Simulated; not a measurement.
# Cr8Ta4, PBEsol: a self-consistent calculation at fixed positions

Program: an electronic-structure code (development build), plane waves with its own PAW datasets. The cell is a crystal's, with a point defect. It was generated, and needn't be a real material.

## Input

Lengths are in Å, energies in eV and positions fractional. Keys for the starting density, mixing and convergence are left out.

```yaml
crystal:
  lattice:
    - [4.991507, -0.08853, -0.013678]
    - [-2.572423, 4.536176, -0.016559]
    - [-0.02239, -0.044226, 7.946474]
  atoms:
    - { symbol: Cr, position: [0.812404, 0.686586, 0.239872] }
    - { symbol: Ta, position: [0.131704, 0.832951, 0.758634] }
    - { symbol: Cr, position: [0.330525, 0.16015, 0.21583] }
    - { symbol: Cr, position: [0.192023, 0.334772, 0.732705] }
    - { symbol: Cr, position: [0.835033, 0.179874, 0.240391] }
    - { symbol: Cr, position: [0.662209, 0.829669, 0.732687] }
    - { symbol: Cr, position: [0.336846, 0.64178, 0.054199] }
    - { symbol: Ta, position: [0.639954, 0.27109, 0.561977] }
    - { symbol: Ta, position: [0.302019, 0.60952, 0.445581] }
    - { symbol: Ta, position: [0.617715, 0.341529, 0.949016] }
    - { symbol: Cr, position: [0.93212, 0.950062, 0.008557] }
    - { symbol: Cr, position: [0.98895, 0.015798, 0.50051] }
kpoints:
  mp_grid: { grid: [4, 4, 3], shift: [0.0, 0.5, 0.0] }
magnetization:
  spin_polarized: false
scf:
  occupations: { method: cold, width: 0.0146 }
  lower_state_search: "off"
hamiltonian:
  pseudopotentials: { kind: paw }
  xc: pbesol
basis:
  ecutwfc: 420
```

## Result

- Free energy: -66015.4990 eV per cell, -5501.2916 eV per atom (its zero depends on the PAW datasets)
- Energy extrapolated to zero smearing: -66015.4991 eV per cell
- Valence electrons: 164
- k-points at the start of the run: 24
- Spin: not polarised

Electrons near each atom are the smooth valence density's integral over a sphere (radii in Å: Cr 1.40, Ta 1.40). The spheres may overlap, only waves up to 11 Å⁻¹ are summed, and the values aren't ionic charges.

| Atom | Electrons |
|---|---|
| Cr 1 | 13.80 |
| Ta 2 | 11.73 |
| Cr 3 | 13.78 |
| Cr 4 | 13.95 |
| Cr 5 | 13.73 |
| Cr 6 | 14.06 |
| Cr 7 | 13.25 |
| Ta 8 | 11.17 |
| Ta 9 | 11.14 |
| Ta 10 | 11.27 |
| Cr 11 | 14.09 |
| Cr 12 | 13.99 |

Long-wave Fourier components of the smooth valence density, as its integral over the cell times exp(-iG·r), in electrons:

| h k l | d, Å | Re | Im |
|---|---|---|---|
| 0 0 1 | 7.946 | 3.85 | -2.11 |
| 0 1 0 | 4.490 | 12.7 | -1.05 |
| 1 -1 0 | 4.427 | 25.0 | 8.06 |
| 1 0 0 | 4.298 | 9.23 | 3.01 |
| 0 0 2 | 3.973 | -11.7 | -14.8 |
| 0 1 -1 | 3.927 | 3.54 | 6.93 |
| 0 1 1 | 3.891 | -8.76 | 6.77 |
| 1 -1 1 | 3.868 | -3.51 | -3.02 |
| 1 -1 -1 | 3.867 | 9.94 | -7.02 |
| 1 0 -1 | 3.797 | -12.0 | 3.13 |
| 1 0 1 | 3.764 | 2.68 | -1.53 |
| 0 1 -2 | 2.992 | 1.11 | 6.77 |
| 0 1 2 | 2.959 | -4.34 | -0.60 |
| 1 -1 2 | 2.957 | -0.38 | 0.47 |

This state isn't known to be the ground state.
